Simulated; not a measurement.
# Ba2Cd2Sb2F2, PBE: a self-consistent calculation at fixed positions

Program: an electronic-structure code (development build), plane waves with its own PAW datasets. The cell matches entry 7026685 of the Crystallography Open Database, at 1.043 times its volume per atom.

## Input

Lengths are in Å, energies in eV and positions fractional. Keys for the starting density, mixing and convergence are left out.

```yaml
crystal:
  lattice:
    - [4.644046, 0.0, 0.0]
    - [0.0, 4.644046, 0.0]
    - [0.0, 0.0, 9.877927]
  atoms:
    - { symbol: Ba, position: [0.25, 0.25, 0.35865] }
    - { symbol: Ba, position: [0.75, 0.75, 0.64135] }
    - { symbol: Cd, position: [0.25, 0.75, 0.0] }
    - { symbol: Cd, position: [0.75, 0.25, 0.0] }
    - { symbol: Sb, position: [0.25, 0.25, 0.81486] }
    - { symbol: Sb, position: [0.75, 0.75, 0.18514] }
    - { symbol: F, position: [0.25, 0.75, 0.5] }
    - { symbol: F, position: [0.75, 0.25, 0.5] }
kpoints:
  mp_grid: { grid: [4, 4, 2], shift: [0.5, 0.5, 0.0] }
magnetization:
  spin_polarized: false
scf:
  occupations: { method: cold, width: 0.0374 }
  lower_state_search: "off"
hamiltonian:
  pseudopotentials: { kind: paw }
  xc: pbe
basis:
  ecutwfc: 420
```

## Result

- Free energy: -43002.7938 eV per cell, -5375.3492 eV per atom (its zero depends on the PAW datasets)
- Energy extrapolated to zero smearing: -43002.7938 eV per cell
- Valence electrons: 104
- k-points at the start of the run: 6
- Spin: not polarised

Electrons near each atom are the smooth valence density's integral over a sphere (radii in Å: Ba 1.40, Cd 1.40, Sb 1.40, F 0.96). The spheres may overlap, only waves up to 11 Å⁻¹ are summed, and the values aren't ionic charges.

| Atom | Electrons |
|---|---|
| Ba 1 | 7.33 |
| Ba 2 | 7.33 |
| Cd 3 | 18.70 |
| Cd 4 | 18.70 |
| Sb 5 | 13.17 |
| Sb 6 | 13.17 |
| F 7 | 6.69 |
| F 8 | 6.69 |

Long-wave Fourier components of the smooth valence density, as its integral over the cell times exp(-iG·r), in electrons:

| h k l | d, Å | Re | Im |
|---|---|---|---|
| 0 0 1 | 9.878 | 24.7 | 0.00 |
| 0 0 2 | 4.939 | 27.6 | 0.00 |
| 0 1 1 | 4.203 | 12.2 | 0.00 |
| 0 1 -1 | 4.203 | -12.2 | 0.00 |
| 1 0 1 | 4.203 | 12.2 | 0.00 |
| 1 0 -1 | 4.203 | -12.2 | 0.00 |
| 0 1 2 | 3.383 | 22.4 | 0.00 |
| 0 1 -2 | 3.383 | -22.4 | 0.00 |
| 1 0 2 | 3.383 | 22.4 | 0.00 |
| 1 0 -2 | 3.383 | -22.4 | 0.00 |
| 0 0 3 | 3.293 | 6.05 | 0.00 |
| 1 1 0 | 3.284 | 13.0 | 0.00 |
| 1 -1 0 | 3.284 | -13.0 | 0.00 |
| 1 1 1 | 3.116 | 13.7 | 0.00 |

This state isn't known to be the ground state.
